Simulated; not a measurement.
# Ti2S6Os2, a composed functional: a self-consistent calculation at fixed positions

Program: an electronic-structure code (development build), plane waves with its own PAW datasets. The cell is a known structure type with other elements put in, then strained and with its atoms displaced. It was generated, and needn't be a real material.

## Input

Lengths are in Å, energies in eV and positions fractional. Keys for the starting density, mixing and convergence are left out.

```yaml
crystal:
  lattice:
    - [6.125162, -0.055492, 0.031028]
    - [-3.110638, 5.298861, -0.051758]
    - [0.026628, -0.035916, 5.325588]
  atoms:
    - { symbol: Ti, position: [0.988647, 0.990577, 0.000441] }
    - { symbol: Ti, position: [0.998283, 0.001141, 0.500966] }
    - { symbol: S, position: [0.156244, 0.331682, 0.246743] }
    - { symbol: S, position: [0.832472, 0.154386, 0.739968] }
    - { symbol: S, position: [0.667471, 0.826506, 0.244137] }
    - { symbol: S, position: [0.839432, 0.674421, 0.736187] }
    - { symbol: S, position: [0.163338, 0.839015, 0.255606] }
    - { symbol: S, position: [0.31953, 0.1539, 0.749989] }
    - { symbol: Os, position: [0.336028, 0.663463, 0.749539] }
    - { symbol: Os, position: [0.66908, 0.330406, 0.24462] }
kpoints:
  mp_grid: { grid: [4, 4, 4], shift: [0.5, 0.0, 0.0] }
magnetization:
  spin_polarized: false
scf:
  occupations: { method: fermi_dirac }
  lower_state_search: "off"
hamiltonian:
  pseudopotentials: { kind: paw }
  xc: { exchange: pbe, correlation: vwn5 }
basis:
  ecutwfc: 420
```

## Result

- Free energy: -33496.1724 eV per cell, -3349.6172 eV per atom (its zero depends on the PAW datasets)
- Energy extrapolated to zero smearing: -33495.9026 eV per cell
- Valence electrons: 92
- k-points at the start of the run: 32
- Spin: not polarised

Electrons near each atom are the smooth valence density's integral over a sphere (radii in Å: Ti 1.40, S 1.32, Os 1.40). The spheres may overlap, only waves up to 11 Å⁻¹ are summed, and the values aren't ionic charges.

| Atom | Electrons |
|---|---|
| Ti 1 | 12.40 |
| Ti 2 | 12.56 |
| S 3 | 5.51 |
| S 4 | 5.60 |
| S 5 | 5.58 |
| S 6 | 5.60 |
| S 7 | 5.55 |
| S 8 | 5.58 |
| Os 9 | 14.19 |
| Os 10 | 14.19 |

Long-wave Fourier components of the smooth valence density, as its integral over the cell times exp(-iG·r), in electrons:

| h k l | d, Å | Re | Im |
|---|---|---|---|
| 1 -1 0 | 5.337 | 12.1 | 0.83 |
| 0 0 1 | 5.325 | -0.19 | 0.02 |
| 0 1 0 | 5.270 | 12.3 | 0.75 |
| 1 0 0 | 5.254 | 12.3 | 0.99 |
| 1 -1 1 | 3.799 | -13.2 | 0.81 |
| 0 1 -1 | 3.771 | 12.9 | -0.22 |
| 1 0 1 | 3.743 | 12.5 | 0.37 |
| 1 -1 -1 | 3.741 | 12.9 | -0.87 |
| 1 0 -1 | 3.737 | -13.6 | 0.77 |
| 0 1 1 | 3.721 | -13.3 | 0.36 |
| 1 -2 0 | 3.072 | 28.2 | -1.78 |
| 2 -1 0 | 3.062 | 28.0 | 0.00 |
| 1 1 0 | 3.024 | 27.8 | 0.71 |
| 1 -2 1 | 2.680 | 0.17 | -0.43 |

This state isn't known to be the ground state.
